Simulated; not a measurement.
# Cl2N2Hf2, PBE: a self-consistent calculation at fixed positions

Program: an electronic-structure code (development build), plane waves with its own PAW datasets. The cell is a known structure type with other elements put in, then strained and with its atoms displaced. It was generated, and needn't be a real material.

## Input

Lengths are in Å, energies in eV and positions fractional. Keys for the starting density, mixing and convergence are left out.

```yaml
crystal:
  lattice:
    - [4.074828, -0.030052, -0.169662]
    - [-0.025996, 3.463967, 0.103912]
    - [-0.356263, 0.252244, 8.53126]
  atoms:
    - { symbol: Cl, position: [0.259423, 0.268821, 0.348844] }
    - { symbol: Cl, position: [0.760324, 0.705392, 0.660924] }
    - { symbol: "N", position: [0.25494, 0.256495, 0.954205] }
    - { symbol: "N", position: [0.753449, 0.746618, 0.032048] }
    - { symbol: Hf, position: [0.238835, 0.749965, 0.087299] }
    - { symbol: Hf, position: [0.750526, 0.254144, 0.893091] }
kpoints:
  mp_grid: { grid: [5, 5, 2], shift: [0.5, 0.0, 0.0] }
magnetization:
  spin_polarized: false
scf:
  occupations: { method: fermi_dirac }
  lower_state_search: "off"
hamiltonian:
  pseudopotentials: { kind: paw }
  xc: pbe
basis:
  ecutwfc: 420
```

## Result

- Free energy: -34379.8191 eV per cell, -5729.9698 eV per atom (its zero depends on the PAW datasets)
- Energy extrapolated to zero smearing: -34379.8191 eV per cell
- Valence electrons: 76
- k-points at the start of the run: 26
- Spin: not polarised

Electrons near each atom are the smooth valence density's integral over a sphere (radii in Å: Cl 1.28, N 1.02, Hf 1.40). The spheres may overlap, only waves up to 11 Å⁻¹ are summed, and the values aren't ionic charges.

| Atom | Electrons |
|---|---|
| Cl 1 | 6.17 |
| Cl 2 | 6.24 |
| N 3 | 5.16 |
| N 4 | 5.16 |
| Hf 5 | 24.42 |
| Hf 6 | 24.42 |

Long-wave Fourier components of the smooth valence density, as its integral over the cell times exp(-iG·r), in electrons:

| h k l | d, Å | Re | Im |
|---|---|---|---|
| 0 0 1 | 8.498 | 41.9 | 3.04 |
| 0 0 2 | 4.249 | 17.9 | 2.73 |
| 1 0 0 | 4.064 | 1.56 | 0.05 |
| 1 0 -1 | 3.790 | 29.3 | -0.75 |
| 1 0 1 | 3.554 | -25.8 | -1.25 |
| 0 1 0 | 3.459 | -2.46 | -0.14 |
| 0 1 1 | 3.272 | 16.5 | 0.75 |
| 0 1 -1 | 3.140 | -15.7 | 2.46 |
| 1 0 -2 | 3.066 | 23.4 | -2.65 |
| 0 0 3 | 2.833 | 3.07 | -1.52 |
| 1 0 2 | 2.823 | -21.6 | -5.38 |
| 0 1 2 | 2.763 | 39.6 | 3.73 |
| 1 -1 0 | 2.649 | -19.9 | -2.39 |
| 1 1 0 | 2.620 | 19.8 | 0.75 |

This state isn't known to be the ground state.
